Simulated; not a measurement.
# Cd2P8, r2SCAN: a self-consistent calculation at fixed positions

Program: an electronic-structure code (development build), plane waves with its own PAW datasets. The cell is strained, with displaced atoms. It was generated, and needn't be a real material.

## Input

Lengths are in Å, energies in eV and positions fractional. Keys for the starting density, mixing and convergence are left out.

```yaml
crystal:
  lattice:
    - [5.374102, 0.093678, 0.07202]
    - [0.092256, 5.219666, 0.064142]
    - [1.38846, 0.11578, 7.559897]
  atoms:
    - { symbol: Cd, position: [0.005309, 0.981696, 0.997954] }
    - { symbol: Cd, position: [0.99861, 0.499201, 0.484506] }
    - { symbol: P, position: [0.275002, 0.307532, 0.765997] }
    - { symbol: P, position: [0.739998, 0.815059, 0.738086] }
    - { symbol: P, position: [0.733483, 0.697457, 0.245898] }
    - { symbol: P, position: [0.246766, 0.186975, 0.247604] }
    - { symbol: P, position: [0.406152, 0.922723, 0.398101] }
    - { symbol: P, position: [0.580349, 0.388401, 0.097743] }
    - { symbol: P, position: [0.599725, 0.104216, 0.597552] }
    - { symbol: P, position: [0.41778, 0.605162, 0.896819] }
kpoints:
  mp_grid: { grid: [4, 4, 3], shift: [0.0, 0.5, 0.0] }
magnetization:
  spin_polarized: false
scf:
  occupations: { method: fermi_dirac }
  lower_state_search: "off"
hamiltonian:
  pseudopotentials: { kind: paw }
  xc: r2scan
basis:
  ecutwfc: 500
```

## Result

- Free energy: -22610.4389 eV per cell, -2261.0439 eV per atom (its zero depends on the PAW datasets)
- Energy extrapolated to zero smearing: -22610.4381 eV per cell
- Valence electrons: 80
- k-points at the start of the run: 24
- Spin: not polarised

Electrons near each atom are the smooth valence density's integral over a sphere (radii in Å: Cd 1.40, P 1.39). The spheres may overlap, only waves up to 11 Å⁻¹ are summed, and the values aren't ionic charges.

| Atom | Electrons |
|---|---|
| Cd 1 | 18.67 |
| Cd 2 | 18.65 |
| P 3 | 4.74 |
| P 4 | 4.84 |
| P 5 | 4.64 |
| P 6 | 4.87 |
| P 7 | 4.92 |
| P 8 | 4.76 |
| P 9 | 4.94 |
| P 10 | 4.91 |

Long-wave Fourier components of the smooth valence density, as its integral over the cell times exp(-iG·r), in electrons:

| h k l | d, Å | Re | Im |
|---|---|---|---|
| 0 0 1 | 7.539 | 0.33 | -1.54 |
| 1 0 0 | 5.271 | 21.5 | -0.34 |
| 0 1 0 | 5.216 | 0.70 | 1.31 |
| 1 0 1 | 4.774 | -0.58 | -3.16 |
| 0 1 1 | 4.338 | 24.1 | 3.12 |
| 0 1 -1 | 4.242 | 24.5 | 0.32 |
| 1 0 -1 | 3.974 | 0.08 | 0.47 |
| 0 0 2 | 3.769 | 23.2 | 3.36 |
| 1 1 0 | 3.764 | -6.33 | 1.41 |
| 1 -1 0 | 3.653 | 6.06 | -2.46 |
| 1 1 1 | 3.599 | 28.7 | 3.43 |
| 1 -1 1 | 3.450 | 28.7 | -0.36 |
| 1 0 2 | 3.392 | 32.3 | 2.79 |
| 1 1 -1 | 3.176 | 37.1 | -0.55 |

This state isn't known to be the ground state.
